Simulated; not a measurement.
# Li4Mn4O12, PBE +U: a self-consistent calculation at fixed positions

Program: an electronic-structure code (development build), plane waves with its own PAW datasets. The cell is a known structure type with other elements put in, at an estimated volume. It was generated, and needn't be a real material.

## Input

Lengths are in Å, energies in eV and positions fractional. Keys for the starting density, mixing and convergence are left out.

```yaml
crystal:
  lattice:
    - [5.00450619, 8.66804509, 0.0]
    - [-2.50225309, 4.33402255, 0.0]
    - [0.0, -2.88934803, 4.49009449]
  atoms:
    - { symbol: Li, position: [0.15105, 0.3021, 0.9063] }
    - { symbol: Li, position: [0.65105, 0.3021, 0.9063] }
    - { symbol: Li, position: [0.40105, 0.8021, 0.4063] }
    - { symbol: Li, position: [0.90105, 0.8021, 0.4063] }
    - { symbol: Mn, position: [0.0096, 0.0192, 0.0576] }
    - { symbol: Mn, position: [0.5096, 0.0192, 0.0576] }
    - { symbol: Mn, position: [0.2596, 0.5192, 0.5576] }
    - { symbol: Mn, position: [0.7596, 0.5192, 0.5576] }
    - { symbol: O, position: [0.06555, 0.3783, 0.2499] }
    - { symbol: O, position: [0.56555, 0.3783, 0.2499] }
    - { symbol: O, position: [0.37025, 0.1311, 0.2499] }
    - { symbol: O, position: [0.87025, 0.1311, 0.2499] }
    - { symbol: O, position: [0.18915, 0.7405, 0.2499] }
    - { symbol: O, position: [0.68915, 0.7405, 0.2499] }
    - { symbol: O, position: [0.12025, 0.8783, 0.7499] }
    - { symbol: O, position: [0.62025, 0.8783, 0.7499] }
    - { symbol: O, position: [0.43915, 0.6311, 0.7499] }
    - { symbol: O, position: [0.93915, 0.6311, 0.7499] }
    - { symbol: O, position: [0.31555, 0.2405, 0.7499] }
    - { symbol: O, position: [0.81555, 0.2405, 0.7499] }
kpoints:
  mp_grid: { grid: [2, 4, 4], shift: [0.0, 0.0, 0.5] }
magnetization:
  spin_polarized: true
scf:
  occupations: { method: fermi_dirac }
hamiltonian:
  pseudopotentials: { kind: paw }
  xc: pbe
  hubbard:
    projectors: all-electron-ortho-atomic
    sites: [{ species: Mn, l: d, u_eff: 4.72 }]
basis:
  ecutwfc: 420
```

## Result

- Free energy: -23210.4152 eV per cell, -1160.5208 eV per atom (its zero depends on the PAW datasets)
- Energy extrapolated to zero smearing: -23210.2320 eV per cell
- Valence electrons: 144
- k-points at the start of the run: 16 (the crystal's symmetry wasn't imposed)
- Spin: collinear
- Total spin moment of the cell: about 8.0 μB

Electrons near each atom are the smooth valence density's integral over a sphere (radii in Å: Li 1.40, Mn 1.40, O 0.95). The spheres may overlap, only waves up to 11 Å⁻¹ are summed, and the values aren't ionic charges. The spin moments are the program's own, from other spheres that don't overlap.

| Atom | Electrons | Spin moment, μB |
|---|---|---|
| Li 1 | 3.47 | 0.00 |
| Li 2 | 3.47 | 0.00 |
| Li 3 | 3.47 | 0.00 |
| Li 4 | 3.47 | 0.00 |
| Mn 5 | 15.53 | 2.81 |
| Mn 6 | 15.53 | 2.81 |
| Mn 7 | 15.53 | 2.81 |
| Mn 8 | 15.53 | 2.81 |
| O 9 | 5.61 | -0.39 |
| O 10 | 5.61 | -0.39 |
| O 11 | 5.61 | -0.39 |
| O 12 | 5.61 | -0.39 |
| O 13 | 5.61 | -0.39 |
| O 14 | 5.61 | -0.39 |
| O 15 | 5.61 | -0.39 |
| O 16 | 5.61 | -0.39 |
| O 17 | 5.61 | -0.39 |
| O 18 | 5.61 | -0.39 |
| O 19 | 5.61 | -0.39 |
| O 20 | 5.61 | -0.39 |

Long-wave Fourier components of the smooth valence density, as its integral over the cell times exp(-iG·r), in electrons:

| h k l | d, Å | Re | Im |
|---|---|---|---|
| 0 1 -1 | 3.645 | 45.3 | 3.68 |
| 2 0 -1 | 3.645 | 45.3 | 3.68 |
| 2 1 0 | 3.645 | 45.3 | -3.68 |
| 2 0 1 | 2.659 | 28.1 | -22.7 |
| 0 1 1 | 2.659 | 28.1 | -22.7 |
| 2 1 -2 | 2.659 | 28.1 | 22.7 |
| 2 -1 0 | 2.502 | 21.1 | 0.00 |
| 2 2 -1 | 2.502 | 21.1 | 0.00 |
| 4 1 -1 | 2.502 | 21.1 | 0.00 |
| 0 0 2 | 2.245 | -14.3 | -16.2 |
| 2 -1 1 | 2.186 | 32.1 | 0.03 |
| 2 -1 -1 | 2.186 | -32.1 | 0.03 |
| 2 2 0 | 2.186 | 32.1 | 0.03 |
| 4 1 0 | 2.186 | -32.1 | -0.03 |

This state isn't known to be the ground state.
